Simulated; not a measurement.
# In3Dy3Pt3, a composed functional: a self-consistent calculation at fixed positions

Program: an electronic-structure code (development build), plane waves with its own PAW datasets. The cell matches entry 1524354 of the Crystallography Open Database, at 1.011 times its volume per atom.

## Input

Lengths are in Å, energies in eV and positions fractional. Keys for the starting density, mixing and convergence are left out.

```yaml
crystal:
  lattice:
    - [7.60852159, 0.0, 0.0]
    - [-3.80426079, 6.58917041, 0.0]
    - [0.0, 0.0, 3.86448656]
  atoms:
    - { symbol: In, position: [0.245, 0.0, 0.0] }
    - { symbol: In, position: [0.755, 0.755, 0.0] }
    - { symbol: In, position: [0.0, 0.245, 0.0] }
    - { symbol: Dy, position: [0.585, 0.0, 0.5] }
    - { symbol: Dy, position: [0.415, 0.415, 0.5] }
    - { symbol: Dy, position: [0.0, 0.585, 0.5] }
    - { symbol: Pt, position: [0.3333, 0.6667, 0.0] }
    - { symbol: Pt, position: [0.6667, 0.3333, 0.0] }
    - { symbol: Pt, position: [0.0, 0.0, 0.5] }
kpoints:
  mp_grid: { grid: [3, 3, 5], shift: [0.0, 0.0, 0.5] }
magnetization:
  spin_polarized: false
scf:
  occupations: { method: fermi_dirac, width: 0.013 }
hamiltonian:
  pseudopotentials: { kind: paw }
  xc: { exchange: r2scan, correlation: pbe }
basis:
  ecutwfc: 500
```

## Result

- Free energy: -86283.4868 eV per cell, -9587.0541 eV per atom (its zero depends on the PAW datasets)
- Energy extrapolated to zero smearing: -86283.4675 eV per cell
- Valence electrons: 153
- k-points at the start of the run: 23 (the crystal's symmetry wasn't imposed)
- Spin: not polarised

Electrons near each atom are the smooth valence density's integral over a sphere (radii in Å: In 1.40, Dy 1.40, Pt 1.40). The spheres may overlap, only waves up to 11 Å⁻¹ are summed, and the values aren't ionic charges.

| Atom | Electrons |
|---|---|
| In 1 | 11.63 |
| In 2 | 11.63 |
| In 3 | 11.63 |
| Dy 4 | 17.82 |
| Dy 5 | 17.82 |
| Dy 6 | 17.82 |
| Pt 7 | 17.07 |
| Pt 8 | 17.07 |
| Pt 9 | 17.25 |

Long-wave Fourier components of the smooth valence density, as its integral over the cell times exp(-iG·r), in electrons:

| h k l | d, Å | Re | Im |
|---|---|---|---|
| 1 0 0 | 6.589 | -0.71 | 0.00 |
| 1 -1 0 | 6.589 | -0.73 | 0.01 |
| 0 1 0 | 6.589 | -0.72 | 0.00 |
| 0 0 1 | 3.865 | -3.28 | 0.00 |
| 2 -1 0 | 3.804 | 12.8 | -10.1 |
| 1 1 0 | 3.804 | 12.8 | 10.1 |
| 1 -2 0 | 3.804 | 12.8 | 10.1 |
| 1 0 1 | 3.333 | -5.50 | 0.01 |
| 1 0 -1 | 3.333 | -5.50 | 0.01 |
| 1 -1 1 | 3.333 | -5.51 | 0.00 |
| 1 -1 -1 | 3.333 | -5.51 | 0.00 |
| 0 1 1 | 3.333 | -5.49 | 0.00 |
| 0 1 -1 | 3.333 | -5.49 | 0.00 |
| 2 0 0 | 3.295 | 18.2 | -0.01 |

This state isn't known to be the ground state.
